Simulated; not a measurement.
# Cl4H4Ca4, a composed functional: a self-consistent calculation at fixed positions

Program: an electronic-structure code (development build), plane waves with its own PAW datasets. The cell is a slab in vacuum. It was generated, and needn't be a real material.

## Input

Lengths are in Å, energies in eV and positions fractional. Keys for the starting density, mixing and convergence are left out.

```yaml
crystal:
  lattice:
    - [6.833284, 0.0, 0.0]
    - [-0.006008, -3.836218, 0.0]
    - [0.0, 0.0, 15.105602]
  atoms:
    - { symbol: Cl, position: [0.653833, 0.23415, 0.04299] }
    - { symbol: Cl, position: [0.720286, 0.164033, 0.324986] }
    - { symbol: Cl, position: [0.336641, 0.756324, 0.184062] }
    - { symbol: Cl, position: [0.318918, 0.839531, 0.429774] }
    - { symbol: H, position: [0.04639, 0.271719, 0.199787] }
    - { symbol: H, position: [0.039273, 0.211874, 0.452091] }
    - { symbol: H, position: [0.056938, 0.684608, 0.030002] }
    - { symbol: H, position: [0.965693, 0.749852, 0.313594] }
    - { symbol: Ca, position: [0.190998, 0.333968, 0.061839] }
    - { symbol: Ca, position: [0.185849, 0.240334, 0.304733] }
    - { symbol: Ca, position: [0.806068, 0.795746, 0.201607] }
    - { symbol: Ca, position: [0.85044, 0.737305, 0.450308] }
kpoints:
  mp_grid: { grid: [3, 5, 1], shift: [0.0, 0.0, 0.0] }
magnetization:
  spin_polarized: false
scf:
  occupations: { method: fermi_dirac }
  lower_state_search: "off"
hamiltonian:
  pseudopotentials: { kind: paw }
  xc: { exchange: r2scan, correlation: pbe }
basis:
  ecutwfc: 500
```

## Result

- Free energy: -11700.9550 eV per cell, -975.0796 eV per atom (its zero depends on the PAW datasets)
- Energy extrapolated to zero smearing: -11700.9550 eV per cell
- Valence electrons: 72
- k-points at the start of the run: 8
- Spin: not polarised

Electrons near each atom are the smooth valence density's integral over a sphere (radii in Å: Cl 1.28, H 0.66, Ca 1.40). The spheres may overlap, only waves up to 11 Å⁻¹ are summed, and the values aren't ionic charges.

| Atom | Electrons |
|---|---|
| Cl 1 | 6.21 |
| Cl 2 | 6.38 |
| Cl 3 | 6.32 |
| Cl 4 | 6.28 |
| H 5 | 0.72 |
| H 6 | 0.64 |
| H 7 | 0.73 |
| H 8 | 0.72 |
| Ca 9 | 8.53 |
| Ca 10 | 8.52 |
| Ca 11 | 8.45 |
| Ca 12 | 8.36 |

Long-wave Fourier components of the smooth valence density, as the integral over the cell of the density times exp(-iG·r), in electrons:

| h k l | d, Å | Re | Im |
|---|---|---|---|
| 0 0 1 | 15.106 | -0.51 | -44.5 |
| 0 0 2 | 7.553 | 1.24 | 2.14 |
| 1 0 0 | 6.833 | 7.83 | -1.45 |
| 1 0 1 | 6.226 | -5.36 | -8.32 |
| 1 0 -1 | 6.226 | -2.64 | 1.60 |
| 1 0 2 | 5.067 | -2.55 | 2.38 |
| 1 0 -2 | 5.067 | 1.82 | -2.87 |
| 0 0 3 | 5.035 | 2.21 | -12.1 |
| 1 0 3 | 4.054 | -3.74 | -3.15 |
| 1 0 -3 | 4.054 | 2.58 | -3.30 |
| 0 1 0 | 3.836 | 3.78 | 0.54 |
| 0 0 4 | 3.776 | 6.45 | 0.19 |
| 0 1 1 | 3.718 | -4.80 | -14.4 |
| 0 1 -1 | 3.718 | -6.18 | -6.25 |

This state isn't known to be the ground state.
